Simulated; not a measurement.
# Zn5Y, r2SCAN: a self-consistent calculation at fixed positions

Program: an electronic-structure code (development build), plane waves with its own PAW datasets. The cell is a known structure type with other elements put in, then strained and with its atoms displaced. It was generated, and needn't be a real material.

## Input

Lengths are in Å, energies in eV and positions fractional. Keys for the starting density, mixing and convergence are left out.

```yaml
crystal:
  lattice:
    - [2.523315, 4.384505, -0.003573]
    - [-2.790242, 4.538616, -0.057386]
    - [0.042718, -0.027938, 4.059914]
  atoms:
    - { symbol: Zn, position: [0.384433, 0.347909, 0.004341] }
    - { symbol: Zn, position: [0.72571, 0.615475, 0.098804] }
    - { symbol: "Y", position: [0.029591, 0.957046, 0.065101] }
    - { symbol: Zn, position: [0.539577, 0.524012, 0.50774] }
    - { symbol: Zn, position: [0.519978, 0.950475, 0.485946] }
    - { symbol: Zn, position: [0.013385, 0.527722, 0.547835] }
kpoints:
  mp_grid: { grid: [4, 4, 5], shift: [0.5, 0.5, 0.5] }
magnetization:
  spin_polarized: false
scf:
  occupations: { method: fermi_dirac, width: 0.063 }
  lower_state_search: "off"
hamiltonian:
  pseudopotentials: { kind: paw }
  xc: r2scan
basis:
  ecutwfc: 500
```

## Result

- Free energy: -20488.1675 eV per cell, -3414.6946 eV per atom (its zero depends on the PAW datasets)
- Energy extrapolated to zero smearing: -20488.1566 eV per cell
- Valence electrons: 71
- k-points at the start of the run: 40
- Spin: not polarised

Electrons near each atom are the smooth valence density's integral over a sphere (radii in Å: Zn 1.40, Y 1.40). The spheres may overlap, only waves up to 11 Å⁻¹ are summed, and the values aren't ionic charges.

| Atom | Electrons |
|---|---|
| Zn 1 | 11.47 |
| Zn 2 | 12.00 |
| Y 3 | 8.86 |
| Zn 4 | 11.93 |
| Zn 5 | 11.65 |
| Zn 6 | 11.70 |

Long-wave Fourier components of the smooth valence density, as its integral over the cell times exp(-iG·r), in electrons:

| h k l | d, Å | Re | Im |
|---|---|---|---|
| 0 1 0 | 4.681 | -16.5 | 6.97 |
| 1 1 0 | 4.455 | -9.43 | -1.01 |
| 1 0 0 | 4.446 | -11.4 | 4.75 |
| 0 0 1 | 4.059 | -4.73 | -6.23 |
| 0 1 -1 | 3.104 | -0.47 | -4.59 |
| 0 1 1 | 3.030 | 6.29 | -8.14 |
| 1 1 -1 | 3.020 | 12.8 | 6.58 |
| 1 0 1 | 3.013 | 10.4 | -0.41 |
| 1 0 -1 | 2.982 | 1.20 | -3.90 |
| 1 1 1 | 2.982 | 3.97 | 5.18 |
| 1 2 0 | 2.659 | 12.1 | -3.09 |
| 1 -1 0 | 2.653 | 10.5 | -6.91 |
| 2 1 0 | 2.529 | 11.0 | -1.00 |
| 0 2 0 | 2.341 | 21.1 | 1.15 |

This state isn't known to be the ground state.
